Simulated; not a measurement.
# Hf2Ge2Te8Se, r2SCAN: a self-consistent calculation at fixed positions

Program: an electronic-structure code (development build), plane waves with its own PAW datasets. The cell is a crystal's, with a point defect. It was generated, and needn't be a real material.

## Input

Lengths are in Å, energies in eV and positions fractional. Keys for the starting density, mixing and convergence are left out.

```yaml
crystal:
  lattice:
    - [3.996916, -0.007509, -0.00223]
    - [2.013509, -7.956983, 0.022464]
    - [0.00615, 0.032437, -11.145967]
  atoms:
    - { symbol: Hf, position: [0.546109, 0.719903, 0.770751] }
    - { symbol: Hf, position: [0.394097, 0.302858, 0.250362] }
    - { symbol: Ge, position: [0.226014, 0.553717, 0.461616] }
    - { symbol: Ge, position: [0.799693, 0.433628, 0.972687] }
    - { symbol: Te, position: [0.960305, 0.974593, 0.747552] }
    - { symbol: Te, position: [0.984791, 0.059691, 0.222931] }
    - { symbol: Te, position: [0.110759, 0.821616, 0.95494] }
    - { symbol: Te, position: [0.869546, 0.217111, 0.457799] }
    - { symbol: Te, position: [0.276173, 0.449577, 0.691239] }
    - { symbol: Te, position: [0.683909, 0.554124, 0.202646] }
    - { symbol: Te, position: [0.367374, 0.189164, 0.984912] }
    - { symbol: Te, position: [0.561409, 0.777817, 0.48533] }
    - { symbol: Se, position: [0.084504, 0.723583, 0.2378] }
kpoints:
  mp_grid: { grid: [5, 3, 2], shift: [0.5, 0.0, 0.5] }
magnetization:
  spin_polarized: false
scf:
  occupations: { method: fermi_dirac }
  lower_state_search: "off"
hamiltonian:
  pseudopotentials: { kind: paw }
  xc: r2scan
basis:
  ecutwfc: 500
```

## Result

- Free energy: -101508.6569 eV per cell, -7808.3582 eV per atom (its zero depends on the PAW datasets)
- Energy extrapolated to zero smearing: -101508.5803 eV per cell
- Valence electrons: 224
- k-points at the start of the run: 15
- Spin: not polarised

Electrons near each atom are the smooth valence density's integral over a sphere (radii in Å: Hf 1.40, Ge 1.40, Te 1.40, Se 1.40). The spheres may overlap, only waves up to 11 Å⁻¹ are summed, and the values aren't ionic charges.

| Atom | Electrons |
|---|---|
| Hf 1 | 23.89 |
| Hf 2 | 24.01 |
| Ge 3 | 12.87 |
| Ge 4 | 12.70 |
| Te 5 | 14.24 |
| Te 6 | 14.23 |
| Te 7 | 14.27 |
| Te 8 | 14.06 |
| Te 9 | 14.17 |
| Te 10 | 14.45 |
| Te 11 | 14.12 |
| Te 12 | 14.15 |
| Se 13 | 15.31 |

Long-wave Fourier components of the smooth valence density, as its integral over the cell times exp(-iG·r), in electrons:

| h k l | d, Å | Re | Im |
|---|---|---|---|
| 0 0 1 | 11.146 | 5.73 | -16.3 |
| 0 1 0 | 7.953 | -21.5 | 11.6 |
| 0 1 -1 | 6.492 | 40.4 | -13.2 |
| 0 1 1 | 6.456 | -23.9 | 4.56 |
| 0 0 2 | 5.573 | -33.8 | 11.2 |
| 0 1 -2 | 4.577 | 7.19 | -18.8 |
| 0 1 2 | 4.551 | -3.12 | -6.24 |
| 0 2 0 | 3.977 | -29.9 | -2.05 |
| 1 1 0 | 3.880 | 22.8 | 5.09 |
| 1 0 0 | 3.873 | -5.14 | -13.5 |
| 0 2 -1 | 3.752 | 15.7 | -3.27 |
| 0 2 1 | 3.738 | -12.1 | 20.3 |
| 0 0 3 | 3.715 | -12.8 | 12.5 |
| 1 1 -1 | 3.665 | -23.5 | -4.24 |

This state isn't known to be the ground state.
